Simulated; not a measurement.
# I3BrCu2Hg, r2SCAN with spin-orbit coupling: a self-consistent calculation at fixed positions

Program: an electronic-structure code (development build), plane waves with its own PAW datasets. The cell is a crystal's, with a point defect. It was generated, and needn't be a real material.

## Input

Lengths are in Å, energies in eV and positions fractional. Keys for the starting density, mixing and convergence are left out.

```yaml
crystal:
  lattice:
    - [-0.038871, 5.910458, -0.019502]
    - [6.008852, -0.038871, 0.007164]
    - [2.977792, 2.95539, -6.213076]
  atoms:
    - { symbol: I, position: [0.33243, 0.345555, 0.764333] }
    - { symbol: I, position: [0.619622, 0.139103, 0.25936] }
    - { symbol: Br, position: [0.836389, 0.854915, 0.735076] }
    - { symbol: I, position: [0.152477, 0.600735, 0.25433] }
    - { symbol: Cu, position: [0.715576, 0.187418, 0.507957] }
    - { symbol: Cu, position: [0.236566, 0.695725, 0.544465] }
    - { symbol: Hg, position: [0.031465, 0.025198, 0.967853] }
kpoints:
  mp_grid: { grid: [4, 4, 3], shift: [0.5, 0.5, 0.0] }
magnetization:
  noncollinear: true
  spin_orbit: true
scf:
  occupations: { method: cold, width: 0.1805 }
hamiltonian:
  pseudopotentials: { kind: paw_fr }
  xc: r2scan
basis:
  ecutwfc: 500
```

## Result

- Free energy: -52398.3833 eV per cell, -7485.4833 eV per atom (its zero depends on the PAW datasets)
- Energy extrapolated to zero smearing: -52398.3833 eV per cell
- Valence electrons: 116
- k-points at the start of the run: 24
- Spin: spinor wavefunctions, with every site's spin moment under 0.01 μB

Electrons near each atom are the smooth valence density's integral over a sphere (radii in Å: I 1.40, Br 1.40, Cu 1.40, Hg 1.40). The spheres may overlap, only waves up to 11 Å⁻¹ are summed, and the values aren't ionic charges.

| Atom | Electrons |
|---|---|
| I 1 | 15.62 |
| I 2 | 15.21 |
| Br 3 | 6.12 |
| I 4 | 15.10 |
| Cu 5 | 18.63 |
| Cu 6 | 18.45 |
| Hg 7 | 18.95 |

Long-wave Fourier components of the smooth valence density, as its integral over the cell times exp(-iG·r), in electrons:

| h k l | d, Å | Re | Im |
|---|---|---|---|
| 0 0 1 | 6.207 | -17.9 | 0.04 |
| 0 1 0 | 5.413 | 10.5 | -12.2 |
| 0 1 1 | 5.403 | 15.8 | -3.60 |
| 1 0 1 | 5.349 | 28.3 | -3.84 |
| 1 0 0 | 5.323 | 7.86 | -13.2 |
| 1 -1 0 | 4.241 | -24.2 | 10.6 |
| 1 1 1 | 4.186 | -5.35 | -22.1 |
| 1 -1 1 | 3.512 | 44.8 | 28.0 |
| 1 -1 -1 | 3.492 | 45.1 | -41.9 |
| 1 1 2 | 3.475 | 44.8 | -30.3 |
| 1 1 0 | 3.466 | 34.3 | 46.5 |
| 0 1 -1 | 3.412 | 9.65 | -1.96 |
| 0 1 2 | 3.404 | 29.7 | 10.7 |
| 1 0 2 | 3.400 | 11.6 | 10.6 |

This state isn't known to be the ground state.
